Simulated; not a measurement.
# Li2Hg4, PBE: a self-consistent calculation at fixed positions

Program: an electronic-structure code (development build), plane waves with its own PAW datasets. The cell is a known structure type with other elements put in, at an estimated volume. It was generated, and needn't be a real material.

## Input

Lengths are in Å, energies in eV and positions fractional. Keys for the starting density, mixing and convergence are left out.

```yaml
crystal:
  lattice:
    - [2.19743, 3.806055, 0.0]
    - [-2.19743, 3.806055, 0.0]
    - [0.0, 0.0, 6.779129]
  atoms:
    - { symbol: Li, position: [0.0, 0.0, 0.25] }
    - { symbol: Li, position: [0.0, 0.0, 0.75] }
    - { symbol: Hg, position: [0.3333, 0.3334, 0.46] }
    - { symbol: Hg, position: [0.6666, 0.6667, 0.96] }
    - { symbol: Hg, position: [0.3333, 0.3334, 0.04] }
    - { symbol: Hg, position: [0.6667, 0.6667, 0.54] }
kpoints:
  mp_grid: { grid: [5, 5, 3], shift: [0.0, 0.0, 0.0] }
magnetization:
  spin_polarized: false
scf:
  occupations: { method: fermi_dirac }
  lower_state_search: "off"
hamiltonian:
  pseudopotentials: { kind: paw }
  xc: pbe
basis:
  ecutwfc: 420
```

## Result

- Free energy: -55662.9699 eV per cell, -9277.1616 eV per atom (its zero depends on the PAW datasets)
- Energy extrapolated to zero smearing: -55662.9322 eV per cell
- Valence electrons: 86
- k-points at the start of the run: 24
- Spin: not polarised

Electrons near each atom are the smooth valence density's integral over a sphere (radii in Å: Li 1.40, Hg 1.40). The spheres may overlap, only waves up to 11 Å⁻¹ are summed, and the values aren't ionic charges.

| Atom | Electrons |
|---|---|
| Li 1 | 2.65 |
| Li 2 | 2.65 |
| Hg 3 | 18.84 |
| Hg 4 | 18.84 |
| Hg 5 | 18.84 |
| Hg 6 | 18.84 |

Long-wave Fourier components of the smooth valence density, as its integral over the cell times exp(-iG·r), in electrons:

| h k l | d, Å | Re | Im |
|---|---|---|---|
| 0 1 0 | 3.806 | -25.3 | 0.01 |
| 1 0 0 | 3.806 | -25.2 | 0.00 |
| 1 1 0 | 3.806 | -25.2 | 0.00 |
| 0 0 2 | 3.390 | 44.1 | 0.00 |
| 0 1 1 | 3.319 | -11.6 | 0.00 |
| 0 1 -1 | 3.319 | 11.6 | 0.00 |
| 1 0 1 | 3.319 | -11.6 | -0.01 |
| 1 0 -1 | 3.319 | 11.6 | 0.00 |
| 1 1 1 | 3.319 | 11.6 | -0.01 |
| 1 1 -1 | 3.319 | -11.6 | 0.00 |
| 0 1 2 | 2.531 | -21.8 | 0.01 |
| 0 1 -2 | 2.531 | -21.8 | 0.01 |
| 1 0 2 | 2.531 | -21.8 | -0.01 |
| 1 0 -2 | 2.531 | -21.8 | 0.00 |

This state isn't known to be the ground state.
